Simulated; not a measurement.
# Br6O8, PBE: a self-consistent calculation at fixed positions

Program: an electronic-structure code (development build), plane waves with its own PAW datasets. The cell is a known structure type with other elements put in, then strained and with its atoms displaced. It was generated, and needn't be a real material.

## Input

Lengths are in Å, energies in eV and positions fractional. Keys for the starting density, mixing and convergence are left out.

```yaml
crystal:
  lattice:
    - [-0.093673, 5.268224, 5.416251]
    - [5.425646, -0.212523, 5.535102]
    - [5.219756, 5.181185, -0.006634]
  atoms:
    - { symbol: Br, position: [0.119314, 0.129476, 0.094772] }
    - { symbol: Br, position: [0.849992, 0.823687, 0.912035] }
    - { symbol: Br, position: [0.495474, 0.504686, 0.468184] }
    - { symbol: Br, position: [0.990608, 0.521512, 0.499629] }
    - { symbol: Br, position: [0.486806, 0.485257, 0.024946] }
    - { symbol: Br, position: [0.497035, 0.007831, 0.520753] }
    - { symbol: O, position: [0.186771, 0.244229, 0.31315] }
    - { symbol: O, position: [0.237819, 0.755672, 0.756521] }
    - { symbol: O, position: [0.260385, 0.257435, 0.717731] }
    - { symbol: O, position: [0.717199, 0.272515, 0.764267] }
    - { symbol: O, position: [0.75756, 0.249011, 0.246386] }
    - { symbol: O, position: [0.759843, 0.722935, 0.746255] }
    - { symbol: O, position: [0.26301, 0.733785, 0.261674] }
    - { symbol: O, position: [0.722325, 0.745836, 0.274875] }
kpoints:
  mp_grid: { grid: [3, 3, 3], shift: [0.5, 0.0, 0.0] }
magnetization:
  spin_polarized: false
scf:
  occupations: { method: fermi_dirac }
  lower_state_search: "off"
hamiltonian:
  pseudopotentials: { kind: paw }
  xc: pbe
basis:
  ecutwfc: 420
```

## Result

- Free energy: -21201.0658 eV per cell, -1514.3618 eV per atom (its zero depends on the PAW datasets)
- Energy extrapolated to zero smearing: -21200.8262 eV per cell
- Valence electrons: 90
- k-points at the start of the run: 14
- Spin: not polarised

Electrons near each atom are the smooth valence density's integral over a sphere (radii in Å: Br 1.40, O 0.95). The spheres may overlap, only waves up to 11 Å⁻¹ are summed, and the values aren't ionic charges.

| Atom | Electrons |
|---|---|
| Br 1 | 5.62 |
| Br 2 | 5.66 |
| Br 3 | 5.56 |
| Br 4 | 5.56 |
| Br 5 | 5.56 |
| Br 6 | 5.56 |
| O 7 | 5.17 |
| O 8 | 5.17 |
| O 9 | 5.22 |
| O 10 | 5.16 |
| O 11 | 5.20 |
| O 12 | 5.25 |
| O 13 | 5.21 |
| O 14 | 5.23 |

Long-wave Fourier components of the smooth valence density, as its integral over the cell times exp(-iG·r), in electrons:

| h k l | d, Å | Re | Im |
|---|---|---|---|
| 0 1 0 | 6.434 | -7.08 | 0.95 |
| 1 0 0 | 6.251 | -3.52 | 0.53 |
| 0 0 1 | 6.111 | -5.53 | -1.03 |
| 1 1 1 | 6.101 | 3.83 | -3.77 |
| 1 1 0 | 5.477 | -1.67 | -2.07 |
| 0 1 1 | 5.362 | 0.41 | 1.63 |
| 1 0 1 | 5.324 | 1.38 | 2.06 |
| 1 -1 0 | 3.888 | 7.49 | -1.02 |
| 1 2 1 | 3.870 | -7.17 | -1.56 |
| 0 1 -1 | 3.861 | 6.63 | 0.97 |
| 1 0 -1 | 3.795 | 5.90 | 3.61 |
| 2 1 1 | 3.776 | -7.25 | -0.32 |
| 1 1 2 | 3.677 | -7.55 | 2.02 |
| 1 2 0 | 3.345 | -11.8 | -3.66 |

This state isn't known to be the ground state.
